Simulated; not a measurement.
# LuCd2, a composed functional: a self-consistent calculation at fixed positions

Program: an electronic-structure code (development build), plane waves with its own PAW datasets. The cell is a known structure type with other elements put in, at an estimated volume. It was generated, and needn't be a real material.

## Input

Lengths are in Å, energies in eV and positions fractional. Keys for the starting density, mixing and convergence are left out.

```yaml
crystal:
  lattice:
    - [0.0, 3.493496, 0.0]
    - [3.493496, 0.0, 0.0]
    - [1.746748, 1.746748, -6.18368]
  atoms:
    - { symbol: Lu, position: [0.0, 0.0, 0.0] }
    - { symbol: Cd, position: [0.333, 0.333, 0.334] }
    - { symbol: Cd, position: [0.667, 0.667, 0.666] }
kpoints:
  mp_grid: { grid: [5, 5, 3], shift: [0.0, 0.0, 0.5] }
magnetization:
  spin_polarized: false
scf:
  occupations: { method: cold, width: 0.0749 }
  lower_state_search: "off"
hamiltonian:
  pseudopotentials: { kind: paw }
  xc:
    exchange: { pbe: { weight: 1.0, kappa: 0.617, mu: 0.123 } }
    correlation: lyp
basis:
  ecutwfc: 420
```

## Result

- Free energy: -30922.9832 eV per cell, -10307.6611 eV per atom (its zero depends on the PAW datasets)
- Energy extrapolated to zero smearing: -30922.9822 eV per cell
- Valence electrons: 65
- k-points at the start of the run: 24
- Spin: not polarised

Electrons near each atom are the smooth valence density's integral over a sphere (radii in Å: Lu 1.40, Cd 1.40). The spheres may overlap, only waves up to 11 Å⁻¹ are summed, and the values aren't ionic charges.

| Atom | Electrons |
|---|---|
| Lu 1 | 22.80 |
| Cd 2 | 18.75 |
| Cd 3 | 18.75 |

Long-wave Fourier components of the smooth valence density, as its integral over the cell times exp(-iG·r), in electrons:

| h k l | d, Å | Re | Im |
|---|---|---|---|
| 0 0 1 | 6.184 | 4.28 | 0.00 |
| 0 1 0 | 3.362 | 3.75 | 0.00 |
| 0 1 1 | 3.362 | 3.75 | 0.00 |
| 1 0 0 | 3.362 | 3.75 | 0.00 |
| 1 0 1 | 3.362 | 3.75 | 0.00 |
| 0 0 2 | 3.092 | 3.81 | 0.00 |
| 0 1 2 | 2.665 | 40.5 | 0.00 |
| 0 1 -1 | 2.665 | 40.5 | 0.00 |
| 1 0 2 | 2.665 | 40.5 | 0.00 |
| 1 0 -1 | 2.665 | 40.5 | 0.00 |
| 1 1 1 | 2.470 | 38.1 | 0.00 |
| 1 -1 0 | 2.470 | 38.1 | 0.00 |
| 1 1 0 | 2.294 | 3.52 | 0.00 |
| 1 1 2 | 2.294 | 3.53 | 0.00 |

This state isn't known to be the ground state.
